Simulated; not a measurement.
# I2Re2Pd2, r2SCAN: a self-consistent calculation at fixed positions

Program: an electronic-structure code (development build), plane waves with its own PAW datasets. The cell is a known structure type with other elements put in, then strained and with its atoms displaced. It was generated, and needn't be a real material.

## Input

Lengths are in Å, energies in eV and positions fractional. Keys for the starting density, mixing and convergence are left out.

```yaml
crystal:
  lattice:
    - [3.943718, 0.067104, -0.027608]
    - [0.067104, 3.8535, 0.077532]
    - [-0.063351, 0.177913, 9.194221]
  atoms:
    - { symbol: I, position: [0.227986, 0.251062, 0.649522] }
    - { symbol: I, position: [0.753299, 0.748531, 0.350191] }
    - { symbol: Re, position: [0.257204, 0.249456, 0.195696] }
    - { symbol: Re, position: [0.763095, 0.73944, 0.784723] }
    - { symbol: Pd, position: [0.72948, 0.246845, 0.007581] }
    - { symbol: Pd, position: [0.249564, 0.736065, 0.987501] }
kpoints:
  mp_grid: { grid: [5, 5, 2], shift: [0.5, 0.0, 0.0] }
magnetization:
  spin_polarized: false
scf:
  occupations: { method: gaussian, width: 0.0883 }
  lower_state_search: "off"
hamiltonian:
  pseudopotentials: { kind: paw }
  xc: r2scan
basis:
  ecutwfc: 500
```

## Result

- Free energy: -50781.9911 eV per cell, -8463.6652 eV per atom (its zero depends on the PAW datasets)
- Energy extrapolated to zero smearing: -50781.9723 eV per cell
- Valence electrons: 100
- k-points at the start of the run: 26
- Spin: not polarised

Electrons near each atom are the smooth valence density's integral over a sphere (radii in Å: I 1.40, Re 1.40, Pd 1.40). The spheres may overlap, only waves up to 11 Å⁻¹ are summed, and the values aren't ionic charges.

| Atom | Electrons |
|---|---|
| I 1 | 15.03 |
| I 2 | 15.02 |
| Re 3 | 13.31 |
| Re 4 | 13.28 |
| Pd 5 | 17.39 |
| Pd 6 | 17.39 |

Long-wave Fourier components of the smooth valence density, as its integral over the cell times exp(-iG·r), in electrons:

| h k l | d, Å | Re | Im |
|---|---|---|---|
| 0 0 1 | 9.188 | 23.1 | 0.98 |
| 0 0 2 | 4.594 | 2.28 | -1.47 |
| 1 0 0 | 3.942 | 0.60 | 0.03 |
| 0 1 0 | 3.849 | -1.76 | -0.03 |
| 1 0 -1 | 3.642 | -4.42 | -3.71 |
| 1 0 1 | 3.603 | -1.01 | 1.11 |
| 0 1 1 | 3.602 | -2.47 | -1.95 |
| 0 1 -1 | 3.501 | 0.54 | -0.44 |
| 0 0 3 | 3.063 | 30.2 | -1.23 |
| 1 0 -2 | 3.014 | 22.6 | -0.69 |
| 0 1 2 | 3.010 | -31.1 | -1.70 |
| 1 0 2 | 2.970 | -26.8 | -1.58 |
| 0 1 -2 | 2.894 | 29.5 | -0.74 |
| 1 1 0 | 2.803 | -12.3 | 1.95 |

This state isn't known to be the ground state.
